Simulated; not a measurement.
# Fe2Sb4, r2SCAN: a self-consistent calculation at fixed positions

Program: an electronic-structure code (development build), plane waves with its own PAW datasets. The cell matches entry 9012544 of the Crystallography Open Database, at 1.032 times its volume per atom.

## Input

Lengths are in Å, energies in eV and positions fractional. Keys for the starting density, mixing and convergence are left out.

```yaml
crystal:
  lattice:
    - [5.893492, 0.0, 0.0]
    - [0.0, 6.605626, 0.0]
    - [0.0, 0.0, 3.230569]
  atoms:
    - { symbol: Fe, position: [0.0, 0.0, 0.0] }
    - { symbol: Fe, position: [0.5, 0.5, 0.5] }
    - { symbol: Sb, position: [0.1883, 0.3564, 0.0] }
    - { symbol: Sb, position: [0.8117, 0.6436, 0.0] }
    - { symbol: Sb, position: [0.6883, 0.1436, 0.5] }
    - { symbol: Sb, position: [0.3117, 0.8564, 0.5] }
kpoints:
  mp_grid: { grid: [3, 3, 6], shift: [0.0, 0.0, 0.0] }
magnetization:
  spin_polarized: false
scf:
  occupations: { method: tetrahedron }
  lower_state_search: "off"
hamiltonian:
  pseudopotentials: { kind: paw }
  xc: r2scan
basis:
  ecutwfc: 500
```

## Result

- Free energy: -34967.3143 eV per cell, -5827.8857 eV per atom (its zero depends on the PAW datasets)
- Valence electrons: 92
- k-points at the start of the run: 16
- Spin: not polarised

Electrons near each atom are the smooth valence density's integral over a sphere (radii in Å: Fe 1.40, Sb 1.40). The spheres may overlap, only waves up to 11 Å⁻¹ are summed, and the values aren't ionic charges.

| Atom | Electrons |
|---|---|
| Fe 1 | 15.84 |
| Fe 2 | 15.84 |
| Sb 3 | 13.17 |
| Sb 4 | 13.17 |
| Sb 5 | 13.17 |
| Sb 6 | 13.17 |

Long-wave Fourier components of the smooth valence density, as its integral over the cell times exp(-iG·r), in electrons:

| h k l | d, Å | Re | Im |
|---|---|---|---|
| 1 1 0 | 4.398 | 16.5 | 0.00 |
| 1 -1 0 | 4.398 | 16.5 | 0.00 |
| 0 2 0 | 3.303 | 15.3 | 0.00 |
| 2 0 0 | 2.947 | -2.25 | 0.00 |
| 0 1 1 | 2.902 | 1.17 | 0.00 |
| 0 1 -1 | 2.902 | 1.17 | 0.00 |
| 1 2 0 | 2.881 | 30.7 | 0.00 |
| 1 -2 0 | 2.881 | -30.7 | 0.00 |
| 1 0 1 | 2.833 | 35.2 | 0.00 |
| 1 0 -1 | 2.833 | 35.2 | 0.00 |
| 2 1 0 | 2.691 | -17.7 | 0.00 |
| 2 -1 0 | 2.691 | 17.7 | 0.00 |
| 1 1 1 | 2.604 | -22.7 | 0.00 |
| 1 1 -1 | 2.604 | -22.7 | 0.00 |

This state isn't known to be the ground state.
